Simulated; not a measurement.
# Ni2O4Ti2, PBE +U: a self-consistent calculation at fixed positions

Program: an electronic-structure code (development build), plane waves with its own PAW datasets. The cell is a known structure type with other elements put in, at an estimated volume. It was generated, and needn't be a real material.

## Input

Lengths are in Å, energies in eV and positions fractional. Keys for the starting density, mixing and convergence are left out.

```yaml
crystal:
  lattice:
    - [1.44588616, 2.50434546, 0.0]
    - [-1.44588616, 2.50434546, 0.0]
    - [0.0, 0.0, 10.987867]
  atoms:
    - { symbol: Ni, position: [0.3333, 0.3334, 0.25] }
    - { symbol: Ni, position: [0.6666, 0.6667, 0.75] }
    - { symbol: O, position: [0.3333, 0.3334, 0.0882] }
    - { symbol: O, position: [0.6666, 0.6667, 0.5882] }
    - { symbol: O, position: [0.3333, 0.3334, 0.4118] }
    - { symbol: O, position: [0.6667, 0.6667, 0.9118] }
    - { symbol: Ti, position: [0.0, 0.0, 0.0] }
    - { symbol: Ti, position: [0.0, 0.0, 0.5] }
kpoints:
  mp_grid: { grid: [7, 7, 2], shift: [0.0, 0.0, 0.5] }
magnetization:
  spin_polarized: true
scf:
  occupations: { method: fermi_dirac }
hamiltonian:
  pseudopotentials: { kind: paw }
  xc: pbe
  hubbard:
    projectors: atomic
    sites:
      - { species: Ni, l: d, u_eff: 5.75 }
      - { species: Ti, l: d, u_eff: 3.64 }
basis:
  ecutwfc: 420
```

## Result

- Free energy: -18941.1032 eV per cell, -2367.6379 eV per atom (its zero depends on the PAW datasets)
- Energy extrapolated to zero smearing: -18941.0895 eV per cell
- Valence electrons: 84
- k-points at the start of the run: 49
- Spin: collinear
- Total spin moment of the cell: about 0.0 μB

Electrons near each atom are the smooth valence density's integral over a sphere (radii in Å: Ni 1.38, O 0.95, Ti 1.40). The spheres may overlap, only waves up to 11 Å⁻¹ are summed, and the values aren't ionic charges. The spin moments are the program's own, from other spheres that don't overlap.

| Atom | Electrons | Spin moment, μB |
|---|---|---|
| Ni 1 | 18.29 | -0.59 |
| Ni 2 | 18.29 | -0.59 |
| O 3 | 5.94 | -0.01 |
| O 4 | 5.94 | -0.01 |
| O 5 | 5.94 | -0.01 |
| O 6 | 5.94 | -0.01 |
| Ti 7 | 12.51 | 0.41 |
| Ti 8 | 12.51 | 0.41 |

Long-wave Fourier components of the smooth valence density, as its integral over the cell times exp(-iG·r), in electrons:

| h k l | d, Å | Re | Im |
|---|---|---|---|
| 0 0 2 | 5.494 | -3.11 | 0.00 |
| 0 0 4 | 2.747 | 29.7 | 0.00 |
| 0 1 0 | 2.504 | -7.71 | 0.01 |
| 1 0 0 | 2.504 | -7.70 | -0.01 |
| 1 1 0 | 2.504 | -7.70 | 0.00 |
| 0 1 1 | 2.442 | -28.0 | 0.01 |
| 0 1 -1 | 2.442 | 28.0 | -0.01 |
| 1 0 1 | 2.442 | -28.0 | -0.01 |
| 1 0 -1 | 2.442 | 28.0 | 0.01 |
| 1 1 1 | 2.442 | 28.0 | 0.00 |
| 1 1 -1 | 2.442 | -28.0 | 0.00 |
| 0 1 2 | 2.279 | 19.7 | 0.00 |
| 0 1 -2 | 2.279 | 19.7 | 0.00 |
| 1 0 2 | 2.279 | 19.7 | 0.00 |

This state isn't known to be the ground state.
